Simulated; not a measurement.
# Ir5Ce, r2SCAN: a self-consistent calculation at fixed positions

Program: an electronic-structure code (development build), plane waves with its own PAW datasets. The cell matches entry 1524079 of the Crystallography Open Database, at 0.998 times its volume per atom.

## Input

Lengths are in Å, energies in eV and positions fractional. Keys for the starting density, mixing and convergence are left out.

```yaml
crystal:
  lattice:
    - [5.278516, 0.0, 0.0]
    - [-2.639258, 4.571333, 0.0]
    - [0.0, 0.0, 4.325146]
  atoms:
    - { symbol: Ir, position: [0.3333, 0.6667, 0.0] }
    - { symbol: Ir, position: [0.6666, 0.3333, 0.0] }
    - { symbol: Ce, position: [0.0, 0.0, 0.0] }
    - { symbol: Ir, position: [0.5, 0.0, 0.5] }
    - { symbol: Ir, position: [0.5, 0.5, 0.5] }
    - { symbol: Ir, position: [0.0, 0.5, 0.5] }
kpoints:
  mp_grid: { grid: [4, 4, 4], shift: [0.0, 0.0, 0.0] }
magnetization:
  spin_polarized: false
scf:
  occupations: { method: cold, width: 0.0334 }
  lower_state_search: standard
hamiltonian:
  pseudopotentials: { kind: paw }
  xc: r2scan
basis:
  ecutwfc: 500
```

## Result

- Free energy: -66335.6235 eV per cell, -11055.9372 eV per atom (its zero depends on the PAW datasets)
- Energy extrapolated to zero smearing: -66335.6229 eV per cell
- Valence electrons: 97
- k-points at the start of the run: 21
- Spin: not polarised

Electrons near each atom are the smooth valence density's integral over a sphere (radii in Å: Ir 1.40, Ce 1.40). The spheres may overlap, only waves up to 11 Å⁻¹ are summed, and the values aren't ionic charges.

| Atom | Electrons |
|---|---|
| Ir 1 | 16.20 |
| Ir 2 | 16.20 |
| Ce 3 | 9.29 |
| Ir 4 | 16.22 |
| Ir 5 | 16.23 |
| Ir 6 | 16.23 |

Long-wave Fourier components of the smooth valence density, as the integral over the cell of the density times exp(-iG·r), in electrons:

| h k l | d, Å | Re | Im |
|---|---|---|---|
| 0 1 0 | 4.571 | -19.0 | 0.00 |
| 1 0 0 | 4.571 | -19.0 | 0.00 |
| 1 -1 0 | 4.571 | -19.0 | 0.00 |
| 0 0 1 | 4.325 | -5.61 | 0.00 |
| 0 1 1 | 3.142 | 4.81 | 0.00 |
| 0 1 -1 | 3.142 | 4.81 | 0.00 |
| 1 0 1 | 3.142 | 4.81 | 0.00 |
| 1 0 -1 | 3.142 | 4.81 | 0.00 |
| 1 -1 1 | 3.142 | 4.81 | 0.00 |
| 1 -1 -1 | 3.142 | 4.81 | 0.00 |
| 1 1 0 | 2.639 | 11.9 | 0.01 |
| 1 -2 0 | 2.639 | 11.9 | 0.01 |
| 2 -1 0 | 2.639 | 11.9 | 0.01 |
| 0 2 0 | 2.286 | 16.4 | 0.00 |

This state isn't known to be the ground state. Spin polarisation was switched off, and a magnetic state may lie much lower.
